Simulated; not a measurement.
# KNdS2, HSE06: a self-consistent calculation at fixed positions

Program: an electronic-structure code (development build), plane waves with its own PAW datasets. The cell is a known structure type with other elements put in, at an estimated volume. It was generated, and needn't be a real material.

## Input

Lengths are in Å, energies in eV and positions fractional. Keys for the starting density, mixing and convergence are left out.

```yaml
crystal:
  lattice:
    - [2.05082546, 3.55213029, 0.0]
    - [-2.05082546, 3.55213029, 0.0]
    - [0.0, -2.36808653, 7.26809151]
  atoms:
    - { symbol: K, position: [0.0, 0.0, 0.0] }
    - { symbol: Nd, position: [0.5, 0.5, 0.5], spin: 3.0 }
    - { symbol: S, position: [0.2352, 0.2352, 0.7056] }
    - { symbol: S, position: [0.7648, 0.7648, 0.2944] }
kpoints:
  mp_grid: { grid: [3, 3, 2], shift: [0, 0, 0] }
magnetization:
  spin_polarized: true
scf:
  occupations: { method: cold, width: 0.0183 }
hamiltonian:
  pseudopotentials: { kind: paw }
  xc: hse06
basis:
  ecutwfc: 420
```

## Result

The hybrid ran on the mesh above. Its free energy and density were then corrected to a 5×5×3 mesh, by adding the change that a PBE run showed between the two meshes.

- Free energy: -10685.8329 eV per cell, -2671.4582 eV per atom (its zero depends on the PAW datasets)
- Valence electrons: 35
- Spin: collinear
- Total spin moment of the cell: about 3.0 μB

Electrons near each atom are the smooth valence density's integral over a sphere (radii in Å: K 1.40, Nd 1.40, S 1.32). The spheres may overlap, only waves up to 11 Å⁻¹ are summed, and the values aren't ionic charges. The spin moments are the program's own, from other spheres that don't overlap.

| Atom | Electrons | Spin moment, μB |
|---|---|---|
| K 1 | 7.85 | 0.00 |
| Nd 2 | 11.43 | 2.98 |
| S 3 | 5.43 | -0.03 |
| S 4 | 5.43 | -0.03 |

Long-wave Fourier components of the smooth valence density, as its integral over the cell times exp(-iG·r), in electrons:

| h k l | d, Å | Re | Im |
|---|---|---|---|
| 0 0 1 | 7.268 | -6.97 | 0.00 |
| 0 0 2 | 3.634 | 7.78 | 0.00 |
| 1 0 0 | 3.506 | -1.29 | 0.00 |
| 0 1 0 | 3.506 | -1.29 | 0.00 |
| 1 1 -1 | 3.506 | -1.29 | 0.00 |
| 1 0 -1 | 3.377 | 6.59 | 0.00 |
| 0 1 -1 | 3.377 | 6.59 | 0.00 |
| 1 1 0 | 3.377 | 6.59 | 0.00 |
| 1 0 1 | 2.976 | 16.5 | 0.00 |
| 0 1 1 | 2.976 | 16.5 | 0.00 |
| 1 1 -2 | 2.976 | 16.5 | 0.00 |
| 0 1 -2 | 2.754 | 0.91 | 0.00 |
| 1 0 -2 | 2.754 | 0.91 | 0.00 |
| 1 1 1 | 2.754 | 0.91 | 0.00 |

This state isn't known to be the ground state. A hybrid can settle in a wrong state on a partly filled d or f shell, so these values are doubtful.
